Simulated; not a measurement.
# P6Ga6, PBEsol: a self-consistent calculation at fixed positions

Program: an electronic-structure code (development build), plane waves with its own PAW datasets. The cell is a known structure type with other elements put in, at an estimated volume. It was generated, and needn't be a real material.

## Input

Lengths are in Å, energies in eV and positions fractional. Keys for the starting density, mixing and convergence are left out.

```yaml
crystal:
  lattice:
    - [0.0, 3.641867, 0.0]
    - [7.773247, -1.820933, 0.0]
    - [-2.329607, 0.0, -9.046408]
  atoms:
    - { symbol: P, position: [0.45971, 0.91942, 0.17264] }
    - { symbol: P, position: [0.54029, 0.08058, 0.82736] }
    - { symbol: P, position: [0.15659, 0.31318, 0.55126] }
    - { symbol: P, position: [0.84341, 0.68682, 0.44874] }
    - { symbol: Ga, position: [0.75885, 0.5177, 0.1994] }
    - { symbol: Ga, position: [0.24115, 0.4823, 0.8006] }
    - { symbol: Ga, position: [0.43676, 0.87352, 0.4173] }
    - { symbol: Ga, position: [0.56324, 0.12648, 0.5827] }
    - { symbol: P, position: [0.15828, 0.31656, 0.17774] }
    - { symbol: P, position: [0.84172, 0.68344, 0.82226] }
    - { symbol: Ga, position: [0.86261, 0.72522, 0.0809] }
    - { symbol: Ga, position: [0.13739, 0.27478, 0.9191] }
kpoints:
  mp_grid: { grid: [5, 3, 2], shift: [0.0, 0.0, 0.0] }
magnetization:
  spin_polarized: false
scf:
  occupations: { method: fermi_dirac }
  lower_state_search: "off"
hamiltonian:
  pseudopotentials: { kind: paw }
  xc: pbesol
basis:
  ecutwfc: 420
```

## Result

- Free energy: -26895.8122 eV per cell, -2241.3177 eV per atom (its zero depends on the PAW datasets)
- Energy extrapolated to zero smearing: -26895.6925 eV per cell
- Valence electrons: 108
- k-points at the start of the run: 16
- Spin: not polarised

Electrons near each atom are the smooth valence density's integral over a sphere (radii in Å: P 1.39, Ga 1.40). The spheres may overlap, only waves up to 11 Å⁻¹ are summed, and the values aren't ionic charges.

| Atom | Electrons |
|---|---|
| P 1 | 4.34 |
| P 2 | 4.34 |
| P 3 | 4.33 |
| P 4 | 4.33 |
| Ga 5 | 12.41 |
| Ga 6 | 12.41 |
| Ga 7 | 12.37 |
| Ga 8 | 12.37 |
| P 9 | 4.35 |
| P 10 | 4.35 |
| Ga 11 | 12.41 |
| Ga 12 | 12.41 |

Long-wave Fourier components of the smooth valence density, as its integral over the cell times exp(-iG·r), in electrons:

| h k l | d, Å | Re | Im |
|---|---|---|---|
| 0 0 1 | 9.046 | 7.47 | 0.00 |
| 0 1 0 | 7.528 | -10.1 | 0.00 |
| 0 1 -1 | 6.660 | -41.6 | 0.00 |
| 0 1 1 | 5.185 | 1.00 | 0.00 |
| 0 0 2 | 4.523 | 2.54 | 0.00 |
| 0 1 -2 | 4.391 | 18.7 | 0.00 |
| 0 2 -1 | 3.830 | -16.2 | 0.00 |
| 0 2 0 | 3.764 | -4.21 | 0.00 |
| 1 0 0 | 3.540 | -3.66 | 0.00 |
| 1 -1 0 | 3.540 | -3.66 | 0.00 |
| 0 1 2 | 3.510 | 20.2 | 0.00 |
| 1 -1 1 | 3.364 | 4.89 | 0.00 |
| 1 0 -1 | 3.364 | 4.89 | 0.00 |
| 0 2 -2 | 3.330 | -9.96 | 0.00 |

This state isn't known to be the ground state.
